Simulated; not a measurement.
# Bi4S4Br4, a composed functional: a self-consistent calculation at fixed positions

Program: an electronic-structure code (development build), plane waves with its own PAW datasets. The cell is a known structure type with other elements put in, at an estimated volume, with no exact symmetry. It was generated, and needn't be a real material.

## Input

Lengths are in Å, energies in eV and positions fractional. Keys for the starting density, mixing and convergence are left out.

```yaml
crystal:
  lattice:
    - [8.17045677, -0.16389465, 0.1481502]
    - [-0.19822666, 9.19524985, -0.38455075]
    - [0.0740751, -0.15897439, 4.02595994]
  atoms:
    - { symbol: Bi, position: [0.141272, 0.118662, 0.260002] }
    - { symbol: Bi, position: [0.86307, 0.857957, 0.795342] }
    - { symbol: Bi, position: [0.637543, 0.356121, 0.236777] }
    - { symbol: Bi, position: [0.342864, 0.656467, 0.790788] }
    - { symbol: S, position: [0.822671, 0.024144, 0.197933] }
    - { symbol: S, position: [0.202778, 0.973475, 0.756757] }
    - { symbol: S, position: [0.307331, 0.46616, 0.251762] }
    - { symbol: S, position: [0.723985, 0.543216, 0.734597] }
    - { symbol: Br, position: [0.487598, 0.820559, 0.267815] }
    - { symbol: Br, position: [0.530886, 0.16636, 0.716533] }
    - { symbol: Br, position: [0.985442, 0.687236, 0.237234] }
    - { symbol: Br, position: [0.009264, 0.304545, 0.755063] }
kpoints:
  mp_grid: { grid: [3, 2, 5], shift: [0.5, 0.0, 0.0] }
magnetization:
  spin_polarized: false
scf:
  occupations: { method: gaussian, width: 0.0395 }
  lower_state_search: "off"
hamiltonian:
  pseudopotentials: { kind: paw }
  xc: { exchange: pbe, correlation: vwn5 }
basis:
  ecutwfc: 420
```

## Result

- Free energy: -64951.7956 eV per cell, -5412.6496 eV per atom (its zero depends on the PAW datasets)
- Energy extrapolated to zero smearing: -64951.7956 eV per cell
- Valence electrons: 112
- k-points at the start of the run: 16
- Spin: not polarised

Electrons near each atom are the smooth valence density's integral over a sphere (radii in Å: Bi 1.40, S 1.32, Br 1.40). The spheres may overlap, only waves up to 11 Å⁻¹ are summed, and the values aren't ionic charges.

| Atom | Electrons |
|---|---|
| Bi 1 | 12.83 |
| Bi 2 | 12.98 |
| Bi 3 | 12.66 |
| Bi 4 | 12.68 |
| S 5 | 5.66 |
| S 6 | 5.53 |
| S 7 | 5.31 |
| S 8 | 5.30 |
| Br 9 | 6.21 |
| Br 10 | 6.19 |
| Br 11 | 6.19 |
| Br 12 | 6.17 |

Long-wave Fourier components of the smooth valence density, as its integral over the cell times exp(-iG·r), in electrons:

| h k l | d, Å | Re | Im |
|---|---|---|---|
| 0 1 0 | 9.168 | 4.05 | 2.49 |
| 1 0 0 | 8.161 | 2.43 | -0.31 |
| 1 -1 0 | 6.219 | 14.6 | -2.73 |
| 1 1 0 | 5.980 | 18.1 | -0.23 |
| 0 2 0 | 4.584 | -5.06 | -0.81 |
| 2 0 0 | 4.081 | -4.38 | 0.94 |
| 1 -2 0 | 4.066 | 25.4 | 0.15 |
| 0 0 1 | 4.014 | 5.65 | -0.44 |
| 1 2 0 | 3.931 | -20.7 | -2.62 |
| 0 1 -1 | 3.790 | 17.4 | 3.91 |
| 2 -1 0 | 3.784 | 32.3 | 1.11 |
| 2 1 0 | 3.675 | -27.3 | -2.90 |
| 1 0 1 | 3.651 | 1.55 | 2.96 |
| 0 1 1 | 3.573 | -16.3 | 4.14 |

This state isn't known to be the ground state.
